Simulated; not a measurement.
# RuTl3, PBE: a self-consistent calculation at fixed positions

Program: an electronic-structure code (development build), plane waves with its own PAW datasets. The cell is a crystal's, with a point defect. It was generated, and needn't be a real material.

## Input

Lengths are in Å, energies in eV and positions fractional. Keys for the starting density, mixing and convergence are left out.

```yaml
crystal:
  lattice:
    - [4.447834, 0.01646, 0.021331]
    - [0.01646, 4.664409, 0.093048]
    - [0.021331, 0.093048, 4.634989]
  atoms:
    - { symbol: Ru, position: [0.980988, 0.001652, 0.006126] }
    - { symbol: Tl, position: [0.027393, 0.525672, 0.492364] }
    - { symbol: Tl, position: [0.493767, 0.024418, 0.488118] }
    - { symbol: Tl, position: [0.476639, 0.489731, 0.942836] }
kpoints:
  mp_grid: { grid: [4, 4, 4], shift: [0.0, 0.0, 0.5] }
magnetization:
  spin_polarized: false
scf:
  occupations: { method: fermi_dirac }
  lower_state_search: "off"
hamiltonian:
  pseudopotentials: { kind: paw }
  xc: pbe
basis:
  ecutwfc: 420
```

## Result

- Free energy: -40208.0238 eV per cell, -10052.0060 eV per atom (its zero depends on the PAW datasets)
- Energy extrapolated to zero smearing: -40207.9308 eV per cell
- Valence electrons: 55
- k-points at the start of the run: 32
- Spin: not polarised

Electrons near each atom are the smooth valence density's integral over a sphere (radii in Å: Ru 1.40, Tl 1.40). The spheres may overlap, only waves up to 11 Å⁻¹ are summed, and the values aren't ionic charges.

| Atom | Electrons |
|---|---|
| Ru 1 | 14.71 |
| Tl 2 | 11.31 |
| Tl 3 | 11.29 |
| Tl 4 | 11.31 |

Long-wave Fourier components of the smooth valence density, as its integral over the cell times exp(-iG·r), in electrons:

| h k l | d, Å | Re | Im |
|---|---|---|---|
| 0 1 0 | 4.662 | 3.17 | -0.68 |
| 0 0 1 | 4.632 | 2.56 | 1.72 |
| 1 0 0 | 4.448 | 3.01 | -1.87 |
| 0 1 1 | 3.353 | 3.51 | -3.96 |
| 1 1 0 | 3.229 | 3.05 | 5.96 |
| 1 0 1 | 3.223 | 3.73 | -1.02 |
| 0 1 -1 | 3.222 | 3.16 | 2.61 |
| 1 -1 0 | 3.207 | 2.84 | 0.60 |
| 1 0 -1 | 3.193 | 3.01 | 4.52 |
| 1 1 1 | 2.693 | 25.6 | 1.93 |
| 1 -1 -1 | 2.663 | 26.1 | 0.14 |
| 1 -1 1 | 2.611 | 25.0 | 5.00 |
| 1 1 -1 | 2.607 | 25.1 | -2.91 |
| 0 2 0 | 2.331 | 21.6 | -2.59 |

This state isn't known to be the ground state.
